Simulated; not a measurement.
# PbNBi3, a composed functional: a self-consistent calculation at fixed positions

Program: an electronic-structure code (development build), plane waves with its own PAW datasets. The cell is a known structure type with other elements put in, at an estimated volume, with no exact symmetry. It was generated, and needn't be a real material.

## Input

Lengths are in Å, energies in eV and positions fractional. Keys for the starting density, mixing and convergence are left out.

```yaml
crystal:
  lattice:
    - [5.24701231, -0.11109655, 0.03867075]
    - [-0.11109655, 5.29271549, 0.04059108]
    - [0.03867075, 0.04059108, 5.37914742]
  atoms:
    - { symbol: Pb, position: [0.510168, 0.511248, 0.528483] }
    - { symbol: "N", position: [0.039115, 0.016588, 0.986024] }
    - { symbol: Bi, position: [0.007713, 0.493887, 0.510393] }
    - { symbol: Bi, position: [0.547274, 0.009605, 0.532262] }
    - { symbol: Bi, position: [0.476075, 0.501724, 0.991024] }
kpoints:
  mp_grid: { grid: [4, 4, 4], shift: [0.0, 0.5, 0.5] }
magnetization:
  spin_polarized: false
scf:
  occupations: { method: fermi_dirac, width: 0.113 }
  lower_state_search: "off"
hamiltonian:
  pseudopotentials: { kind: paw }
  xc: { exchange: { pbe: 0.75, rpbe: 0.25 }, correlation: lda }
basis:
  ecutwfc: 420
```

## Result

- Free energy: -49881.0869 eV per cell, -9976.2174 eV per atom (its zero depends on the PAW datasets)
- Energy extrapolated to zero smearing: -49880.9478 eV per cell
- Valence electrons: 64
- k-points at the start of the run: 32
- Spin: not polarised

Electrons near each atom are the smooth valence density's integral over a sphere (radii in Å: Pb 1.40, N 1.02, Bi 1.40). The spheres may overlap, only waves up to 11 Å⁻¹ are summed, and the values aren't ionic charges.

| Atom | Electrons |
|---|---|
| Pb 1 | 12.76 |
| N 2 | 4.19 |
| Bi 3 | 12.97 |
| Bi 4 | 12.95 |
| Bi 5 | 12.95 |

Long-wave Fourier components of the smooth valence density, as its integral over the cell times exp(-iG·r), in electrons:

| h k l | d, Å | Re | Im |
|---|---|---|---|
| 0 0 1 | 5.378 | -18.1 | 6.23 |
| 0 1 0 | 5.289 | -18.3 | -0.74 |
| 1 0 0 | 5.243 | -17.7 | 0.71 |
| 1 -1 0 | 3.805 | 3.58 | 4.23 |
| 0 1 1 | 3.801 | 3.50 | -0.50 |
| 1 0 1 | 3.783 | 2.20 | -8.43 |
| 0 1 -1 | 3.742 | 3.38 | 0.52 |
| 1 0 -1 | 3.726 | 3.15 | -2.23 |
| 1 1 0 | 3.647 | 3.61 | 2.20 |
| 1 -1 -1 | 3.107 | 20.1 | -1.81 |
| 1 -1 1 | 3.106 | 19.2 | -1.82 |
| 1 1 1 | 3.049 | 18.6 | -1.82 |
| 1 1 -1 | 2.989 | 18.9 | -1.84 |
| 0 0 2 | 2.689 | 29.3 | -4.68 |

This state isn't known to be the ground state.
